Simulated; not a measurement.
# V4Li4Sb4, BLYP: a self-consistent calculation at fixed positions

Program: an electronic-structure code (development build), plane waves with its own PAW datasets. The cell is a known structure type with other elements put in, at an estimated volume. It was generated, and needn't be a real material.

## Input

Lengths are in Å, energies in eV and positions fractional. Keys for the starting density, mixing and convergence are left out.

```yaml
crystal:
  lattice:
    - [2.18656789, 3.7872456, 0.0]
    - [6.55970165, -3.7872456, 0.0]
    - [0.0, 0.0, 7.09450037]
  symmetry: { detect: false, time_reversal: true }
  atoms:
    - { symbol: V, position: [0.0, 0.3333, 0.0], spin: 2.0 }
    - { symbol: V, position: [0.5, 0.8333, 0.0], spin: -2.0 }
    - { symbol: V, position: [0.49995, 0.16665, 0.5], spin: 2.0 }
    - { symbol: V, position: [0.99995, 0.66665, 0.5], spin: -2.0 }
    - { symbol: Li, position: [0.0, 0.0, 0.159] }
    - { symbol: Li, position: [0.5, 0.5, 0.159] }
    - { symbol: Li, position: [0.0, 0.0, 0.659] }
    - { symbol: Li, position: [0.5, 0.5, 0.659] }
    - { symbol: Sb, position: [0.0, 0.3333, 0.391] }
    - { symbol: Sb, position: [0.5, 0.8333, 0.391] }
    - { symbol: Sb, position: [0.49995, 0.16665, 0.891] }
    - { symbol: Sb, position: [0.99995, 0.66665, 0.891] }
kpoints:
  mp_grid: { grid: [4, 3, 3], shift: [0.0, 0.0, 0.0] }
magnetization:
  spin_polarized: true
scf:
  occupations: { method: fermi_dirac }
  lower_state_search: standard
hamiltonian:
  pseudopotentials: { kind: paw }
  xc: blyp
basis:
  ecutwfc: 420
```

## Result

- Free energy: -38500.2732 eV per cell, -3208.3561 eV per atom (its zero depends on the PAW datasets)
- Energy extrapolated to zero smearing: -38500.1535 eV per cell
- Valence electrons: 124
- k-points at the start of the run: 19
- Spin: collinear
- Total spin moment of the cell: about -11.6 μB

Electrons near each atom are the smooth valence density's integral over a sphere (radii in Å: V 1.40, Li 1.40, Sb 1.40). The spheres may overlap, only waves up to 11 Å⁻¹ are summed, and the values aren't ionic charges. The spin moments are the program's own, from other spheres that don't overlap.

| Atom | Electrons | Spin moment, μB |
|---|---|---|
| V 1 | 12.14 | -2.39 |
| V 2 | 12.14 | -2.39 |
| V 3 | 12.14 | -2.39 |
| V 4 | 12.14 | -2.39 |
| Li 5 | 2.67 | -0.07 |
| Li 6 | 2.67 | -0.07 |
| Li 7 | 2.67 | -0.07 |
| Li 8 | 2.67 | -0.07 |
| Sb 9 | 13.42 | 0.06 |
| Sb 10 | 13.42 | 0.06 |
| Sb 11 | 13.42 | 0.06 |
| Sb 12 | 13.42 | 0.06 |

Long-wave Fourier components of the smooth valence density, as its integral over the cell times exp(-iG·r), in electrons:

| h k l | d, Å | Re | Im |
|---|---|---|---|
| 1 1 0 | 3.787 | -32.2 | -0.01 |
| 1 -1 0 | 3.787 | -32.2 | 0.00 |
| 0 2 0 | 3.787 | -32.2 | -0.01 |
| 0 0 2 | 3.547 | 42.3 | 32.4 |
| 1 1 1 | 3.341 | -21.4 | -5.11 |
| 1 1 -1 | 3.341 | 21.4 | -5.09 |
| 1 -1 1 | 3.341 | 21.4 | 5.10 |
| 1 -1 -1 | 3.341 | -21.4 | 5.10 |
| 0 2 1 | 3.341 | 21.4 | 5.10 |
| 0 2 -1 | 3.341 | -21.4 | 5.08 |
| 1 1 2 | 2.589 | -20.9 | -21.3 |
| 1 1 -2 | 2.589 | -20.9 | 21.3 |
| 1 -1 2 | 2.589 | -20.9 | -21.3 |
| 1 -1 -2 | 2.589 | -20.9 | 21.3 |

This state isn't known to be the ground state.
